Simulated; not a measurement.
# RbHg, r2SCAN: a self-consistent calculation at fixed positions

Program: an electronic-structure code (development build), plane waves with its own PAW datasets. The cell is a known structure type with other elements put in, at an estimated volume. It was generated, and needn't be a real material.

## Input

Lengths are in Å, energies in eV and positions fractional. Keys for the starting density, mixing and convergence are left out.

```yaml
crystal:
  lattice:
    - [0.0, 3.428419, 3.428419]
    - [3.428419, 0.0, 3.428419]
    - [3.428419, 3.428419, 0.0]
  atoms:
    - { symbol: Rb, position: [0.0, 0.0, 0.0] }
    - { symbol: Hg, position: [0.5, 0.5, 0.5] }
kpoints:
  mp_grid: { grid: [5, 5, 5], shift: [0.0, 0.0, 0.0] }
magnetization:
  spin_polarized: false
scf:
  occupations: { method: fermi_dirac, width: 0.0564 }
  lower_state_search: "off"
hamiltonian:
  pseudopotentials: { kind: paw }
  xc: r2scan
basis:
  ecutwfc: 500
```

## Result

- Free energy: -17105.9165 eV per cell, -8552.9583 eV per atom (its zero depends on the PAW datasets)
- Energy extrapolated to zero smearing: -17105.9017 eV per cell
- Valence electrons: 29
- k-points at the start of the run: 10
- Spin: not polarised

Electrons near each atom are the smooth valence density's integral over a sphere (radii in Å: Rb 1.40, Hg 1.40). The spheres may overlap, only waves up to 11 Å⁻¹ are summed, and the values aren't ionic charges.

| Atom | Electrons |
|---|---|
| Rb 1 | 7.48 |
| Hg 2 | 18.57 |

Long-wave Fourier components of the smooth valence density, as its integral over the cell times exp(-iG·r), in electrons:

| h k l | d, Å | Re | Im |
|---|---|---|---|
| 0 1 0 | 3.959 | -9.59 | 0.00 |
| 1 0 0 | 3.959 | -9.59 | 0.00 |
| 1 1 1 | 3.959 | -9.59 | 0.00 |
| 0 0 1 | 3.959 | -9.59 | 0.00 |
| 0 1 1 | 3.428 | 18.7 | 0.00 |
| 1 0 1 | 3.428 | 18.7 | 0.00 |
| 1 1 0 | 3.428 | 18.7 | 0.00 |
| 1 2 1 | 2.424 | 13.1 | 0.00 |
| 2 1 1 | 2.424 | 13.1 | 0.00 |
| 1 1 2 | 2.424 | 13.1 | 0.00 |
| 1 -1 0 | 2.424 | 13.1 | 0.00 |
| 0 1 -1 | 2.424 | 13.1 | 0.00 |
| 1 0 -1 | 2.424 | 13.1 | 0.00 |
| 0 2 1 | 2.067 | -6.15 | 0.00 |

This state isn't known to be the ground state.
